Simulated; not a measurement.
# W2Cu2O8, r2SCAN: a self-consistent calculation at fixed positions

Program: an electronic-structure code (development build), plane waves with its own PAW datasets. The cell is disordered. It was generated, and needn't be a real material.

## Input

Lengths are in Å, energies in eV and positions fractional. Keys for the starting density, mixing and convergence are left out.

```yaml
crystal:
  lattice:
    - [5.471014, 0.34976, -0.410072]
    - [-0.95263, 5.291732, -0.698774]
    - [0.572688, -1.292708, 5.228568]
  atoms:
    - { symbol: W, position: [0.481169, 0.067183, 0.368513] }
    - { symbol: W, position: [0.928116, 0.52023, 0.519629] }
    - { symbol: Cu, position: [0.824482, 0.694053, 0.08929] }
    - { symbol: Cu, position: [0.198007, 0.043312, 0.822889] }
    - { symbol: O, position: [0.383163, 0.536189, 0.500867] }
    - { symbol: O, position: [0.511735, 0.4509, 0.799882] }
    - { symbol: O, position: [0.775919, 0.951053, 0.763306] }
    - { symbol: O, position: [0.154149, 0.461084, 0.110218] }
    - { symbol: O, position: [0.887394, 0.28123, 0.818381] }
    - { symbol: O, position: [0.22797, 0.728467, 0.997142] }
    - { symbol: O, position: [0.87709, 0.119915, 0.10921] }
    - { symbol: O, position: [0.499337, 0.792978, 0.831337] }
kpoints:
  mp_grid: { grid: [4, 4, 4], shift: [0.5, 0.0, 0.0] }
magnetization:
  spin_polarized: false
scf:
  occupations: { method: fermi_dirac, width: 0.0245 }
  lower_state_search: "off"
hamiltonian:
  pseudopotentials: { kind: paw }
  xc: r2scan
basis:
  ecutwfc: 500
```

## Result

- Free energy: -38568.1150 eV per cell, -3214.0096 eV per atom (its zero depends on the PAW datasets)
- Energy extrapolated to zero smearing: -38568.1057 eV per cell
- Valence electrons: 114
- k-points at the start of the run: 32
- Spin: not polarised

Electrons near each atom are the smooth valence density's integral over a sphere (radii in Å: W 1.40, Cu 1.40, O 0.95). The spheres may overlap, only waves up to 11 Å⁻¹ are summed, and the values aren't ionic charges.

| Atom | Electrons |
|---|---|
| W 1 | 11.63 |
| W 2 | 11.67 |
| Cu 3 | 18.28 |
| Cu 4 | 18.25 |
| O 5 | 5.36 |
| O 6 | 5.38 |
| O 7 | 5.42 |
| O 8 | 5.36 |
| O 9 | 5.42 |
| O 10 | 5.43 |
| O 11 | 5.44 |
| O 12 | 5.39 |

Long-wave Fourier components of the smooth valence density, as its integral over the cell times exp(-iG·r), in electrons:

| h k l | d, Å | Re | Im |
|---|---|---|---|
| 1 0 0 | 5.467 | 10.1 | 2.18 |
| 0 0 1 | 5.018 | 19.3 | 12.8 |
| 0 1 0 | 4.997 | 2.75 | 9.67 |
| 0 1 -1 | 4.483 | 2.14 | 2.14 |
| 1 -1 0 | 3.896 | 2.50 | -10.6 |
| 1 0 -1 | 3.739 | 1.62 | 2.56 |
| 1 0 1 | 3.656 | 24.6 | 1.50 |
| 1 -1 1 | 3.598 | 15.4 | 8.04 |
| 1 1 0 | 3.511 | -15.3 | -9.75 |
| 1 1 -1 | 3.348 | -17.3 | -23.4 |
| 0 1 1 | 3.018 | 12.8 | 21.6 |
| 2 0 0 | 2.733 | -9.12 | 17.3 |
| 1 -1 -1 | 2.732 | 12.6 | -10.0 |
| 0 1 -2 | 2.683 | -35.7 | -8.01 |

This state isn't known to be the ground state.
